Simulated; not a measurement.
# Li2Be2B2Se6, a composed functional: a self-consistent calculation at fixed positions

Program: an electronic-structure code (development build), plane waves with its own PAW datasets. The cell is a known structure type with other elements put in, at an estimated volume. It was generated, and needn't be a real material.

## Input

Lengths are in Å, energies in eV and positions fractional. Keys for the starting density, mixing and convergence are left out.

```yaml
crystal:
  lattice:
    - [5.877319, 0.0, 0.0]
    - [2.884524, 5.208097, 0.0]
    - [2.312775, 1.895251, 6.86541]
  atoms:
    - { symbol: Li, position: [0.7419, 0.1288, 0.1632] }
    - { symbol: Li, position: [0.2581, 0.8712, 0.8368] }
    - { symbol: Be, position: [0.3572, 0.7275, 0.3424] }
    - { symbol: Be, position: [0.6428, 0.2725, 0.6576] }
    - { symbol: B, position: [0.0705, 0.403, 0.2692] }
    - { symbol: B, position: [0.9295, 0.597, 0.7308] }
    - { symbol: Se, position: [0.1246, 0.688, 0.20826] }
    - { symbol: Se, position: [0.8754, 0.312, 0.79174] }
    - { symbol: Se, position: [0.3294, 0.0983, 0.2598] }
    - { symbol: Se, position: [0.6706, 0.9017, 0.7402] }
    - { symbol: Se, position: [0.2565, 0.5768, 0.66029] }
    - { symbol: Se, position: [0.7435, 0.4232, 0.33971] }
kpoints:
  mp_grid: { grid: [4, 4, 3], shift: [0.5, 0.0, 0.0] }
magnetization:
  spin_polarized: false
scf:
  occupations: { method: fermi_dirac }
  lower_state_search: "off"
hamiltonian:
  pseudopotentials: { kind: paw }
  xc: { exchange: { rpbe: 0.67, slater: 0.33 }, correlation: vwn5 }
basis:
  ecutwfc: 420
```

## Result

- Free energy: -33741.7177 eV per cell, -2811.8098 eV per atom (its zero depends on the PAW datasets)
- Energy extrapolated to zero smearing: -33741.7177 eV per cell
- Valence electrons: 112
- k-points at the start of the run: 24
- Spin: not polarised

Electrons near each atom are the smooth valence density's integral over a sphere (radii in Å: Li 1.40, Be 1.31, B 1.15, Se 1.40). The spheres may overlap, only waves up to 11 Å⁻¹ are summed, and the values aren't ionic charges.

| Atom | Electrons |
|---|---|
| Li 1 | 2.89 |
| Li 2 | 2.89 |
| Be 3 | 2.75 |
| Be 4 | 2.75 |
| B 5 | 4.02 |
| B 6 | 4.02 |
| Se 7 | 15.64 |
| Se 8 | 15.64 |
| Se 9 | 15.65 |
| Se 10 | 15.65 |
| Se 11 | 15.64 |
| Se 12 | 15.64 |

Long-wave Fourier components of the smooth valence density, as its integral over the cell times exp(-iG·r), in electrons:

| h k l | d, Å | Re | Im |
|---|---|---|---|
| 0 0 1 | 6.865 | -9.52 | 0.00 |
| 1 0 0 | 5.076 | 7.38 | 0.00 |
| 0 1 0 | 5.020 | -13.0 | 0.00 |
| 1 1 1 | 4.864 | -8.34 | 0.00 |
| 0 1 1 | 4.691 | 5.58 | 0.00 |
| 1 1 0 | 4.682 | 0.61 | 0.00 |
| 1 0 1 | 4.432 | -11.8 | 0.00 |
| 1 0 -1 | 3.803 | 22.8 | 0.00 |
| 0 1 -1 | 3.619 | 14.7 | 0.00 |
| 1 1 2 | 3.506 | 44.3 | 0.00 |
| 0 0 2 | 3.433 | -59.9 | 0.00 |
| 1 1 -1 | 3.308 | 3.53 | 0.00 |
| 0 1 2 | 3.268 | 17.6 | 0.00 |
| 1 0 2 | 3.080 | -25.9 | 0.00 |

This state isn't known to be the ground state.
